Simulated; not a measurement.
# O2Cl2Ti2, BLYP: a self-consistent calculation at fixed positions

Program: an electronic-structure code (development build), plane waves with its own PAW datasets. The cell is strained, with displaced atoms. It was generated, and needn't be a real material.

## Input

Lengths are in Å, energies in eV and positions fractional. Keys for the starting density, mixing and convergence are left out.

```yaml
crystal:
  lattice:
    - [3.741666, -0.036727, -0.002872]
    - [-0.032604, 3.193962, -0.007719]
    - [-0.006104, -0.018476, 7.998976]
  atoms:
    - { symbol: O, position: [0.757943, 0.749248, 0.917431] }
    - { symbol: O, position: [0.2882, 0.202142, 0.047816] }
    - { symbol: Cl, position: [0.245383, 0.277169, 0.652539] }
    - { symbol: Cl, position: [0.759806, 0.780984, 0.34806] }
    - { symbol: Ti, position: [0.228933, 0.676822, 0.870787], spin: 1.0 }
    - { symbol: Ti, position: [0.732423, 0.076291, 0.123504], spin: 1.0 }
kpoints:
  mp_grid: { grid: [5, 6, 3], shift: [0.5, 0.0, 0.0] }
magnetization:
  spin_polarized: true
  magnetic_field: 131.9
scf:
  occupations: { method: methfessel_paxton, width: 0.0714 }
hamiltonian:
  pseudopotentials: { kind: paw }
  xc: blyp
basis:
  ecutwfc: 420
```

## Result

- Free energy: -8327.1581 eV per cell, -1387.8597 eV per atom (its zero depends on the PAW datasets)
- Energy extrapolated to zero smearing: -8327.1584 eV per cell
- Valence electrons: 50
- k-points at the start of the run: 46
- Spin: collinear
- Total spin moment of the cell: about 1.3 μB

Electrons near each atom are the smooth valence density's integral over a sphere (radii in Å: O 0.95, Cl 1.28, Ti 1.40). The spheres may overlap, only waves up to 11 Å⁻¹ are summed, and the values aren't ionic charges. The spin moments are the program's own, from other spheres that don't overlap.

| Atom | Electrons | Spin moment, μB |
|---|---|---|
| O 1 | 5.83 | 0.01 |
| O 2 | 5.79 | 0.00 |
| Cl 3 | 6.35 | 0.01 |
| Cl 4 | 6.40 | 0.03 |
| Ti 5 | 11.74 | 0.26 |
| Ti 6 | 11.87 | 0.50 |

Long-wave Fourier components of the smooth valence density, as its integral over the cell times exp(-iG·r), in electrons:

| h k l | d, Å | Re | Im |
|---|---|---|---|
| 0 0 1 | 7.999 | 18.5 | 1.47 |
| 0 0 2 | 3.999 | 3.30 | 1.47 |
| 1 0 0 | 3.741 | -0.37 | 0.16 |
| 1 0 -1 | 3.391 | -15.2 | -1.81 |
| 1 0 1 | 3.387 | 13.1 | 1.67 |
| 0 1 0 | 3.193 | 4.84 | 3.52 |
| 0 1 -1 | 2.971 | 8.42 | 10.2 |
| 0 1 1 | 2.961 | -1.27 | -6.35 |
| 1 0 -2 | 2.734 | -2.68 | -3.27 |
| 1 0 2 | 2.730 | 0.87 | 1.74 |
| 0 0 3 | 2.666 | -1.22 | 0.31 |
| 0 1 -2 | 2.501 | 19.9 | 6.62 |
| 0 1 2 | 2.490 | -17.4 | -9.42 |
| 1 -1 0 | 2.453 | 2.91 | 5.78 |

This state isn't known to be the ground state.
